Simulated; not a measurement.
# CsZn4As3, ωPBEh: a self-consistent calculation at fixed positions

Program: an electronic-structure code (development build), plane waves with its own PAW datasets. The cell is strained, with displaced atoms. It was generated, and needn't be a real material.

## Input

Lengths are in Å, energies in eV and positions fractional. Keys for the starting density, mixing and convergence are left out.

```yaml
crystal:
  lattice:
    - [4.220786, -0.059223, -0.079754]
    - [-0.059223, 4.158727, -0.015019]
    - [-0.201746, -0.037993, 10.698315]
  atoms:
    - { symbol: Cs, position: [0.020308, 0.006391, 0.503471] }
    - { symbol: Zn, position: [0.996205, 0.538763, 0.163572] }
    - { symbol: Zn, position: [0.493786, 0.983212, 0.153669] }
    - { symbol: Zn, position: [0.977706, 0.466263, 0.835053] }
    - { symbol: Zn, position: [0.492672, 0.992864, 0.862451] }
    - { symbol: As, position: [0.423788, 0.511222, 0.280131] }
    - { symbol: As, position: [0.547893, 0.526877, 0.72822] }
    - { symbol: As, position: [0.046393, 0.964497, 0.004304] }
kpoints:
  mp_grid: { grid: [3, 3, 1], shift: [0, 0, 0] }
magnetization:
  spin_polarized: false
scf:
  occupations: { method: fermi_dirac }
hamiltonian:
  pseudopotentials: { kind: paw }
  xc: wpbeh
basis:
  ecutwfc: 420
```

## Result

The hybrid ran on the mesh above. Its free energy and density were then corrected to a 4×4×2 mesh, by adding the change that a PBE run showed between the two meshes.

- Free energy: -33520.9352 eV per cell, -4190.1169 eV per atom (its zero depends on the PAW datasets)
- Valence electrons: 102
- k-points at the start of the run: 5
- Spin: not polarised

Electrons near each atom are the smooth valence density's integral over a sphere (radii in Å: Cs 1.40, Zn 1.40, As 1.40). The spheres may overlap, only waves up to 11 Å⁻¹ are summed, and the values aren't ionic charges.

| Atom | Electrons |
|---|---|
| Cs 1 | 6.68 |
| Zn 2 | 11.47 |
| Zn 3 | 11.33 |
| Zn 4 | 11.42 |
| Zn 5 | 11.30 |
| As 6 | 14.31 |
| As 7 | 14.33 |
| As 8 | 14.25 |

Long-wave Fourier components of the smooth valence density, as its integral over the cell times exp(-iG·r), in electrons:

| h k l | d, Å | Re | Im |
|---|---|---|---|
| 0 0 1 | 10.692 | 27.7 | -0.76 |
| 0 0 2 | 5.346 | -21.0 | 0.79 |
| 1 0 0 | 4.217 | -6.09 | -5.36 |
| 0 1 0 | 4.157 | -6.99 | 7.12 |
| 1 0 -1 | 3.975 | 18.3 | -1.46 |
| 0 1 -1 | 3.885 | 9.60 | 4.19 |
| 1 0 1 | 3.873 | -1.37 | -2.50 |
| 0 1 1 | 3.864 | 15.8 | 2.52 |
| 0 0 3 | 3.564 | -17.3 | 0.83 |
| 1 0 -2 | 3.374 | 27.5 | -0.45 |
| 0 1 -2 | 3.295 | 33.4 | 0.60 |
| 0 1 2 | 3.269 | 41.8 | -1.99 |
| 1 0 2 | 3.252 | 30.0 | -4.55 |
| 1 -1 0 | 3.004 | -2.91 | -2.39 |

This state isn't known to be the ground state.
